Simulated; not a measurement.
# Au2Rb2I6, a composed functional: a self-consistent calculation at fixed positions

Program: an electronic-structure code (development build), plane waves with its own PAW datasets. The cell is strained, with displaced atoms. It was generated, and needn't be a real material.

## Input

Lengths are in Å, energies in eV and positions fractional. Keys for the starting density, mixing and convergence are left out.

```yaml
crystal:
  lattice:
    - [3.558426, 3.714166, 5.715627]
    - [3.494456, -3.898876, 5.876295]
    - [9.04169, 0.070366, 0.047867]
  atoms:
    - { symbol: Au, position: [0.003658, 0.000707, 0.990917] }
    - { symbol: Au, position: [0.483738, 0.512179, 0.510103] }
    - { symbol: Rb, position: [0.734748, 0.729598, 0.764787] }
    - { symbol: Rb, position: [0.253172, 0.267693, 0.258732] }
    - { symbol: I, position: [0.272821, 0.797298, 0.196131] }
    - { symbol: I, position: [0.229482, 0.717702, 0.793251] }
    - { symbol: I, position: [0.707658, 0.186975, 0.827224] }
    - { symbol: I, position: [0.792003, 0.278866, 0.188485] }
    - { symbol: I, position: [0.717585, 0.720979, 0.356412] }
    - { symbol: I, position: [0.303696, 0.267161, 0.648311] }
kpoints:
  mp_grid: { grid: [3, 3, 3], shift: [0.0, 0.0, 0.0] }
magnetization:
  spin_polarized: false
scf:
  occupations: { method: fermi_dirac }
  lower_state_search: "off"
hamiltonian:
  pseudopotentials: { kind: paw }
  xc:
    exchange: { pbe: { weight: 1.0, kappa: 0.607, mu: 0.2771 } }
    correlation: pbesol
basis:
  ecutwfc: 420
```

## Result

- Free energy: -78489.1633 eV per cell, -7848.9163 eV per atom (its zero depends on the PAW datasets)
- Energy extrapolated to zero smearing: -78489.1470 eV per cell
- Valence electrons: 158
- k-points at the start of the run: 14
- Spin: not polarised

Electrons near each atom are the smooth valence density's integral over a sphere (radii in Å: Au 1.40, Rb 1.40, I 1.40). The spheres may overlap, only waves up to 11 Å⁻¹ are summed, and the values aren't ionic charges.

| Atom | Electrons |
|---|---|
| Au 1 | 17.76 |
| Au 2 | 17.91 |
| Rb 3 | 7.42 |
| Rb 4 | 7.43 |
| I 5 | 15.05 |
| I 6 | 15.07 |
| I 7 | 15.07 |
| I 8 | 15.06 |
| I 9 | 15.14 |
| I 10 | 15.17 |

Long-wave Fourier components of the smooth valence density, as the integral over the cell of the density times exp(-iG·r), in electrons:

| h k l | d, Å | Re | Im |
|---|---|---|---|
| 0 0 1 | 7.696 | 3.83 | 2.00 |
| 1 1 1 | 6.557 | 3.43 | 0.60 |
| 0 1 0 | 6.479 | -1.60 | 1.48 |
| 1 0 0 | 6.234 | -8.94 | -2.32 |
| 1 0 1 | 5.814 | 46.3 | -0.45 |
| 1 1 0 | 5.773 | 44.0 | 1.32 |
| 0 1 1 | 5.762 | 44.5 | -2.61 |
| 1 1 2 | 4.459 | 7.51 | -2.96 |
| 0 1 -1 | 4.415 | 27.2 | -4.47 |
| 1 0 -1 | 4.239 | 23.8 | 8.88 |
| 1 2 1 | 3.935 | 11.8 | 0.33 |
| 1 0 2 | 3.857 | -24.0 | 5.35 |
| 0 0 2 | 3.848 | -24.5 | 1.79 |
| 2 1 1 | 3.838 | 14.7 | -0.01 |

This state isn't known to be the ground state.
